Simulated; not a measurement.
# Zn4Zr4, PBE: a self-consistent calculation at fixed positions

Program: an electronic-structure code (development build), plane waves with its own PAW datasets. The cell is strained, with displaced atoms. It was generated, and needn't be a real material.

## Input

Lengths are in Å, energies in eV and positions fractional. Keys for the starting density, mixing and convergence are left out.

```yaml
crystal:
  lattice:
    - [6.85382, 3.337223, -0.228605]
    - [-0.0614, 6.797245, -0.198988]
    - [-0.064556, -0.099494, 3.427509]
  atoms:
    - { symbol: Zn, position: [0.005021, 0.007993, 0.005137] }
    - { symbol: Zn, position: [0.997698, 0.499319, 0.012814] }
    - { symbol: Zn, position: [0.503656, 0.250613, 0.005687] }
    - { symbol: Zn, position: [0.499623, 0.754254, 0.996309] }
    - { symbol: Zr, position: [0.253788, 0.119762, 0.507653] }
    - { symbol: Zr, position: [0.254143, 0.624374, 0.488391] }
    - { symbol: Zr, position: [0.754834, 0.378266, 0.476712] }
    - { symbol: Zr, position: [0.73819, 0.890445, 0.497337] }
kpoints:
  mp_grid: { grid: [3, 3, 5], shift: [0.5, 0.5, 0.5] }
magnetization:
  spin_polarized: false
scf:
  occupations: { method: fermi_dirac }
  lower_state_search: "off"
hamiltonian:
  pseudopotentials: { kind: paw }
  xc: pbe
basis:
  ecutwfc: 420
```

## Result

- Free energy: -30013.3109 eV per cell, -3751.6639 eV per atom (its zero depends on the PAW datasets)
- Energy extrapolated to zero smearing: -30013.2448 eV per cell
- Valence electrons: 96
- k-points at the start of the run: 23
- Spin: not polarised

Electrons near each atom are the smooth valence density's integral over a sphere (radii in Å: Zn 1.40, Zr 1.40). The spheres may overlap, only waves up to 11 Å⁻¹ are summed, and the values aren't ionic charges.

| Atom | Electrons |
|---|---|
| Zn 1 | 11.32 |
| Zn 2 | 11.30 |
| Zn 3 | 11.35 |
| Zn 4 | 11.35 |
| Zr 5 | 9.91 |
| Zr 6 | 9.88 |
| Zr 7 | 9.90 |
| Zr 8 | 9.89 |

Long-wave Fourier components of the smooth valence density, as its integral over the cell times exp(-iG·r), in electrons:

| h k l | d, Å | Re | Im |
|---|---|---|---|
| 1 0 0 | 6.880 | -0.97 | 0.01 |
| 0 1 0 | 6.135 | 0.94 | -0.96 |
| 1 1 0 | 6.040 | 0.00 | -1.50 |
| 1 -1 0 | 3.835 | -1.66 | 0.83 |
| 2 1 0 | 3.766 | 0.19 | -2.26 |
| 2 0 0 | 3.440 | 9.16 | -0.61 |
| 0 0 1 | 3.421 | 9.20 | -2.44 |
| 1 2 0 | 3.394 | 9.21 | -0.60 |
| 1 0 -1 | 3.111 | -0.31 | 0.97 |
| 1 1 -1 | 3.069 | -0.33 | 0.01 |
| 0 2 0 | 3.068 | 1.84 | -0.37 |
| 0 1 -1 | 3.035 | 0.27 | -1.75 |
| 2 2 0 | 3.020 | -0.82 | -0.17 |
| 1 0 1 | 3.018 | 1.37 | -0.78 |

This state isn't known to be the ground state.
